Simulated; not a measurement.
# Na4In2Ge2O7, revPBE: a self-consistent calculation at fixed positions

Program: an electronic-structure code (development build), plane waves with its own PAW datasets. The cell is a crystal's, with a point defect. It was generated, and needn't be a real material.

## Input

Lengths are in Å, energies in eV and positions fractional. Keys for the starting density, mixing and convergence are left out.

```yaml
crystal:
  lattice:
    - [7.711962, -0.00224, 0.021042]
    - [-0.001737, 5.858165, 0.070888]
    - [0.00562, 0.067831, 5.56544]
  atoms:
    - { symbol: Na, position: [0.726406, 0.675663, 0.011804] }
    - { symbol: Na, position: [0.238548, 0.264671, 0.513217] }
    - { symbol: Na, position: [0.506176, 0.173355, 0.934884] }
    - { symbol: Na, position: [0.005103, 0.846298, 0.473875] }
    - { symbol: In, position: [0.976925, 0.161428, 0.976995] }
    - { symbol: In, position: [0.509866, 0.797218, 0.512431] }
    - { symbol: Ge, position: [0.212934, 0.687691, 0.010893] }
    - { symbol: Ge, position: [0.725043, 0.305994, 0.503231] }
    - { symbol: O, position: [0.726998, 0.595383, 0.434375] }
    - { symbol: O, position: [0.222147, 0.395562, 0.910896] }
    - { symbol: O, position: [0.547705, 0.167335, 0.440182] }
    - { symbol: O, position: [0.063507, 0.833801, 0.958999] }
    - { symbol: O, position: [0.411737, 0.793731, 0.874522] }
    - { symbol: O, position: [0.315579, 0.692322, 0.300814] }
    - { symbol: O, position: [0.776759, 0.307699, 0.823394] }
kpoints:
  mp_grid: { grid: [3, 3, 3], shift: [0.5, 0.0, 0.0] }
magnetization:
  spin_polarized: false
scf:
  occupations: { method: methfessel_paxton, width: 0.1939 }
  lower_state_search: "off"
hamiltonian:
  pseudopotentials: { kind: paw }
  xc: revpbe
basis:
  ecutwfc: 420
```

## Result

- Free energy: -29738.9848 eV per cell, -1982.5990 eV per atom (its zero depends on the PAW datasets)
- Energy extrapolated to zero smearing: -29738.9890 eV per cell
- Valence electrons: 132
- k-points at the start of the run: 14
- Spin: not polarised

Electrons near each atom are the smooth valence density's integral over a sphere (radii in Å: Na 1.40, In 1.40, Ge 1.40, O 0.95). The spheres may overlap, only waves up to 11 Å⁻¹ are summed, and the values aren't ionic charges.

| Atom | Electrons |
|---|---|
| Na 1 | 8.25 |
| Na 2 | 8.24 |
| Na 3 | 8.32 |
| Na 4 | 8.20 |
| In 5 | 11.72 |
| In 6 | 11.66 |
| Ge 7 | 15.91 |
| Ge 8 | 14.79 |
| O 9 | 5.76 |
| O 10 | 5.66 |
| O 11 | 5.82 |
| O 12 | 6.11 |
| O 13 | 5.71 |
| O 14 | 5.74 |
| O 15 | 5.77 |

Long-wave Fourier components of the smooth valence density, as its integral over the cell times exp(-iG·r), in electrons:

| h k l | d, Å | Re | Im |
|---|---|---|---|
| 1 0 0 | 7.712 | -6.08 | -0.55 |
| 0 1 0 | 5.857 | -2.07 | 4.56 |
| 0 0 1 | 5.564 | 3.95 | 7.41 |
| 1 -1 0 | 4.666 | -15.0 | -0.74 |
| 1 1 0 | 4.663 | 19.4 | -4.65 |
| 1 0 1 | 4.520 | 15.0 | -17.4 |
| 1 0 -1 | 4.504 | 18.0 | -16.8 |
| 0 1 1 | 4.084 | 10.9 | 10.9 |
| 0 1 -1 | 3.986 | -11.9 | 6.41 |
| 2 0 0 | 3.856 | -9.87 | -10.2 |
| 1 1 1 | 3.612 | 8.95 | 4.80 |
| 1 -1 -1 | 3.606 | -1.39 | 12.7 |
| 1 -1 1 | 3.546 | -5.93 | 5.77 |
| 1 1 -1 | 3.536 | 3.13 | 8.02 |

This state isn't known to be the ground state.
